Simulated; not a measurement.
# Ga4Ag2Zr2, PBE: a self-consistent calculation at fixed positions

Program: an electronic-structure code (development build), plane waves with its own PAW datasets. The cell is a known structure type with other elements put in, then strained and with its atoms displaced. It was generated, and needn't be a real material.

## Input

Lengths are in Å, energies in eV and positions fractional. Keys for the starting density, mixing and convergence are left out.

```yaml
crystal:
  lattice:
    - [3.698289, 0.061637, -0.033285]
    - [0.062244, 3.699475, 0.014644]
    - [-0.087119, 0.037956, 9.773141]
  atoms:
    - { symbol: Ga, position: [0.245998, 0.265037, 0.183912] }
    - { symbol: Ga, position: [0.759761, 0.749231, 0.825746] }
    - { symbol: Ag, position: [0.265677, 0.753261, 0.998527] }
    - { symbol: Ag, position: [0.744399, 0.25342, 0.001021] }
    - { symbol: Zr, position: [0.246104, 0.246961, 0.736862] }
    - { symbol: Zr, position: [0.747392, 0.746957, 0.266068] }
    - { symbol: Ga, position: [0.256618, 0.72913, 0.491403] }
    - { symbol: Ga, position: [0.733713, 0.246449, 0.501199] }
kpoints:
  mp_grid: { grid: [5, 5, 2], shift: [0.0, 0.0, 0.5] }
magnetization:
  spin_polarized: false
scf:
  occupations: { method: fermi_dirac }
  lower_state_search: "off"
hamiltonian:
  pseudopotentials: { kind: paw }
  xc: pbe
basis:
  ecutwfc: 420
```

## Result

- Free energy: -38681.0891 eV per cell, -4835.1361 eV per atom (its zero depends on the PAW datasets)
- Energy extrapolated to zero smearing: -38680.9772 eV per cell
- Valence electrons: 114
- k-points at the start of the run: 25
- Spin: not polarised

Electrons near each atom are the smooth valence density's integral over a sphere (radii in Å: Ga 1.40, Ag 1.40, Zr 1.40). The spheres may overlap, only waves up to 11 Å⁻¹ are summed, and the values aren't ionic charges.

| Atom | Electrons |
|---|---|
| Ga 1 | 12.47 |
| Ga 2 | 12.57 |
| Ag 3 | 18.62 |
| Ag 4 | 18.62 |
| Zr 5 | 10.06 |
| Zr 6 | 10.10 |
| Ga 7 | 12.21 |
| Ga 8 | 12.20 |

Long-wave Fourier components of the smooth valence density, as its integral over the cell times exp(-iG·r), in electrons:

| h k l | d, Å | Re | Im |
|---|---|---|---|
| 0 0 1 | 9.772 | 20.1 | -0.84 |
| 0 0 2 | 4.886 | 22.7 | 2.30 |
| 0 1 0 | 3.698 | -2.12 | -0.02 |
| 1 0 0 | 3.696 | -2.44 | 0.03 |
| 1 0 -1 | 3.478 | 4.29 | -0.12 |
| 0 1 1 | 3.468 | -2.89 | 1.67 |
| 0 1 -1 | 3.449 | 4.24 | -0.63 |
| 1 0 1 | 3.437 | -4.47 | 1.07 |
| 0 0 3 | 3.257 | -7.02 | 0.41 |
| 1 0 -2 | 2.974 | 11.1 | 0.75 |
| 0 1 2 | 2.960 | -18.0 | 1.18 |
| 0 1 -2 | 2.937 | 17.1 | 0.27 |
| 1 0 2 | 2.922 | -17.9 | 1.15 |
| 1 1 0 | 2.659 | 12.7 | 1.28 |

This state isn't known to be the ground state.
